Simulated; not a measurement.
# Pb2F2Cl2, r2SCAN: a self-consistent calculation at fixed positions

Program: an electronic-structure code (development build), plane waves with its own PAW datasets. The cell is a known structure type with other elements put in, at an estimated volume. It was generated, and needn't be a real material.

## Input

Lengths are in Å, energies in eV and positions fractional. Keys for the starting density, mixing and convergence are left out.

```yaml
crystal:
  lattice:
    - [4.111597, 0.0, 0.0]
    - [0.0, 4.111597, 0.0]
    - [0.0, 0.0, 7.465795]
  atoms:
    - { symbol: Pb, position: [0.0, 0.5, 0.195] }
    - { symbol: Pb, position: [0.5, 0.0, 0.805] }
    - { symbol: F, position: [0.0, 0.0, 0.0] }
    - { symbol: F, position: [0.5, 0.5, 0.0] }
    - { symbol: Cl, position: [0.0, 0.5, 0.65] }
    - { symbol: Cl, position: [0.5, 0.0, 0.35] }
kpoints:
  mp_grid: { grid: [5, 5, 3], shift: [0.5, 0.5, 0.5] }
magnetization:
  spin_polarized: false
scf:
  occupations: { method: methfessel_paxton, width: 0.0944 }
  lower_state_search: "off"
hamiltonian:
  pseudopotentials: { kind: paw }
  xc: r2scan
basis:
  ecutwfc: 500
```

## Result

- Free energy: -27634.6262 eV per cell, -4605.7710 eV per atom (its zero depends on the PAW datasets)
- Energy extrapolated to zero smearing: -27634.6262 eV per cell
- Valence electrons: 56
- k-points at the start of the run: 12
- Spin: not polarised

Electrons near each atom are the smooth valence density's integral over a sphere (radii in Å: Pb 1.40, F 0.96, Cl 1.28). The spheres may overlap, only waves up to 11 Å⁻¹ are summed, and the values aren't ionic charges.

| Atom | Electrons |
|---|---|
| Pb 1 | 11.70 |
| Pb 2 | 11.70 |
| F 3 | 6.71 |
| F 4 | 6.71 |
| Cl 5 | 6.20 |
| Cl 6 | 6.20 |

Long-wave Fourier components of the smooth valence density, as its integral over the cell times exp(-iG·r), in electrons:

| h k l | d, Å | Re | Im |
|---|---|---|---|
| 0 0 1 | 7.466 | 14.3 | 0.00 |
| 0 0 2 | 3.733 | -4.56 | 0.00 |
| 0 1 1 | 3.602 | 0.00 | 9.23 |
| 0 1 -1 | 3.602 | 0.00 | -9.23 |
| 1 0 1 | 3.602 | 0.00 | -9.23 |
| 1 0 -1 | 3.602 | 0.00 | 9.23 |
| 1 1 0 | 2.907 | -10.3 | 0.00 |
| 1 -1 0 | 2.907 | -10.3 | 0.00 |
| 0 1 2 | 2.764 | 0.00 | 14.6 |
| 0 1 -2 | 2.764 | 0.00 | -14.6 |
| 1 0 2 | 2.764 | 0.00 | -14.6 |
| 1 0 -2 | 2.764 | 0.00 | 14.6 |
| 1 1 1 | 2.709 | 9.39 | 0.00 |
| 1 1 -1 | 2.709 | 9.39 | 0.00 |

This state isn't known to be the ground state.
